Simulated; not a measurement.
# La4Br2N6C2, r2SCAN: a self-consistent calculation at fixed positions

Program: an electronic-structure code (development build), plane waves with its own PAW datasets. The cell is a known structure type with other elements put in, at an estimated volume. It was generated, and needn't be a real material.

## Input

Lengths are in Å, energies in eV and positions fractional. Keys for the starting density, mixing and convergence are left out.

```yaml
crystal:
  lattice:
    - [6.887143, 4.954985, 0.0]
    - [6.887143, -4.954985, 0.0]
    - [0.0, 0.0, -4.069933]
  atoms:
    - { symbol: La, position: [0.36132, 0.36132, 0.0] }
    - { symbol: La, position: [0.63868, 0.63868, 0.0] }
    - { symbol: La, position: [0.21113, 0.78887, 0.5] }
    - { symbol: La, position: [0.78887, 0.21113, 0.5] }
    - { symbol: Br, position: [0.12216, 0.12216, 0.0] }
    - { symbol: Br, position: [0.87784, 0.87784, 0.0] }
    - { symbol: "N", position: [0.3434, 0.6566, 0.0] }
    - { symbol: "N", position: [0.6566, 0.3434, 0.0] }
    - { symbol: "N", position: [0.4939, 0.1513, 0.5] }
    - { symbol: "N", position: [0.5061, 0.8487, 0.5] }
    - { symbol: "N", position: [0.1513, 0.4939, 0.5] }
    - { symbol: "N", position: [0.8487, 0.5061, 0.5] }
    - { symbol: C, position: [0.5, 0.0, 0.5] }
    - { symbol: C, position: [0.0, 0.5, 0.5] }
kpoints:
  mp_grid: { grid: [3, 3, 5], shift: [0.0, 0.0, 0.5] }
magnetization:
  spin_polarized: false
scf:
  occupations: { method: fermi_dirac }
  lower_state_search: "off"
hamiltonian:
  pseudopotentials: { kind: paw }
  xc: r2scan
basis:
  ecutwfc: 500
```

## Result

- Free energy: -33477.3203 eV per cell, -2391.2372 eV per atom (its zero depends on the PAW datasets)
- Energy extrapolated to zero smearing: -33477.3203 eV per cell
- Valence electrons: 96
- k-points at the start of the run: 12
- Spin: not polarised

Electrons near each atom are the smooth valence density's integral over a sphere (radii in Å: La 1.40, Br 1.40, N 1.02, C 1.06). The spheres may overlap, only waves up to 11 Å⁻¹ are summed, and the values aren't ionic charges.

| Atom | Electrons |
|---|---|
| La 1 | 8.16 |
| La 2 | 8.16 |
| La 3 | 8.18 |
| La 4 | 8.18 |
| Br 5 | 6.14 |
| Br 6 | 6.14 |
| N 7 | 4.82 |
| N 8 | 4.82 |
| N 9 | 5.26 |
| N 10 | 5.26 |
| N 11 | 5.26 |
| N 12 | 5.26 |
| C 13 | 4.95 |
| C 14 | 4.95 |

Long-wave Fourier components of the smooth valence density, as its integral over the cell times exp(-iG·r), in electrons:

| h k l | d, Å | Re | Im |
|---|---|---|---|
| 0 1 0 | 8.044 | -7.98 | 0.00 |
| 1 0 0 | 8.044 | -7.98 | 0.00 |
| 1 1 0 | 6.887 | 6.03 | 0.00 |
| 1 -1 0 | 4.955 | -7.76 | 0.00 |
| 1 2 0 | 4.166 | 10.6 | 0.00 |
| 2 1 0 | 4.166 | 10.6 | 0.00 |
| 0 0 1 | 4.070 | -4.46 | 0.00 |
| 0 2 0 | 4.022 | -4.64 | 0.00 |
| 2 0 0 | 4.022 | -4.64 | 0.00 |
| 0 1 1 | 3.632 | -5.04 | 0.00 |
| 0 1 -1 | 3.632 | -5.04 | 0.00 |
| 1 0 1 | 3.632 | -5.04 | 0.00 |
| 1 0 -1 | 3.632 | -5.04 | 0.00 |
| 1 1 1 | 3.504 | 11.1 | 0.00 |

This state isn't known to be the ground state.
